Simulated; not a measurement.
# PbCdLi2, HSE06: a self-consistent calculation at fixed positions

Program: an electronic-structure code (development build), plane waves with its own PAW datasets. The cell is strained, with displaced atoms. It was generated, and needn't be a real material.

## Input

Lengths are in Å, energies in eV and positions fractional. Keys for the starting density, mixing and convergence are left out.

```yaml
crystal:
  lattice:
    - [-0.037981, 3.401683, 3.414502]
    - [3.401447, -0.012313, 3.388834]
    - [3.407629, 3.382198, -0.018496]
  atoms:
    - { symbol: Pb, position: [0.491847, 0.501309, 0.495322] }
    - { symbol: Cd, position: [0.001229, 0.998296, 0.004924] }
    - { symbol: Li, position: [0.254728, 0.249507, 0.24872] }
    - { symbol: Li, position: [0.747674, 0.757093, 0.766778] }
kpoints:
  mp_grid: { grid: [3, 3, 3], shift: [0, 0, 0] }
magnetization:
  spin_polarized: false
scf:
  occupations: { method: cold, width: 0.0183 }
hamiltonian:
  pseudopotentials: { kind: paw }
  xc: hse06
basis:
  ecutwfc: 420
```

## Result

The hybrid ran on the mesh above. Its free energy and density were then corrected to a 5×5×5 mesh, by adding the change that a PBE run showed between the two meshes.

- Free energy: -20578.7601 eV per cell, -5144.6900 eV per atom (its zero depends on the PAW datasets)
- Valence electrons: 40
- k-points at the start of the run: 14
- Spin: not polarised

Electrons near each atom are the smooth valence density's integral over a sphere (radii in Å: Pb 1.40, Cd 1.40, Li 1.40). The spheres may overlap, only waves up to 11 Å⁻¹ are summed, and the values aren't ionic charges.

| Atom | Electrons |
|---|---|
| Pb 1 | 12.09 |
| Cd 2 | 18.65 |
| Li 3 | 2.69 |
| Li 4 | 2.70 |

Long-wave Fourier components of the smooth valence density, as its integral over the cell times exp(-iG·r), in electrons:

| h k l | d, Å | Re | Im |
|---|---|---|---|
| 1 0 0 | 3.970 | 5.98 | -0.61 |
| 0 0 1 | 3.940 | 6.37 | -0.78 |
| 0 1 0 | 3.931 | 6.19 | 0.25 |
| 1 1 1 | 3.912 | 5.86 | -1.10 |
| 0 1 1 | 3.423 | 19.2 | 0.17 |
| 1 1 0 | 3.411 | 19.1 | 0.52 |
| 1 0 1 | 3.398 | 19.0 | 0.34 |
| 1 0 -1 | 2.432 | 20.3 | 0.53 |
| 1 -1 0 | 2.423 | 20.3 | 0.17 |
| 2 1 1 | 2.410 | 20.1 | 0.01 |
| 0 1 -1 | 2.405 | 20.1 | 0.35 |
| 1 2 1 | 2.401 | 20.2 | -0.14 |
| 1 1 2 | 2.401 | 20.0 | -0.49 |
| 1 -1 -1 | 2.075 | 5.49 | 0.01 |

This state isn't known to be the ground state.
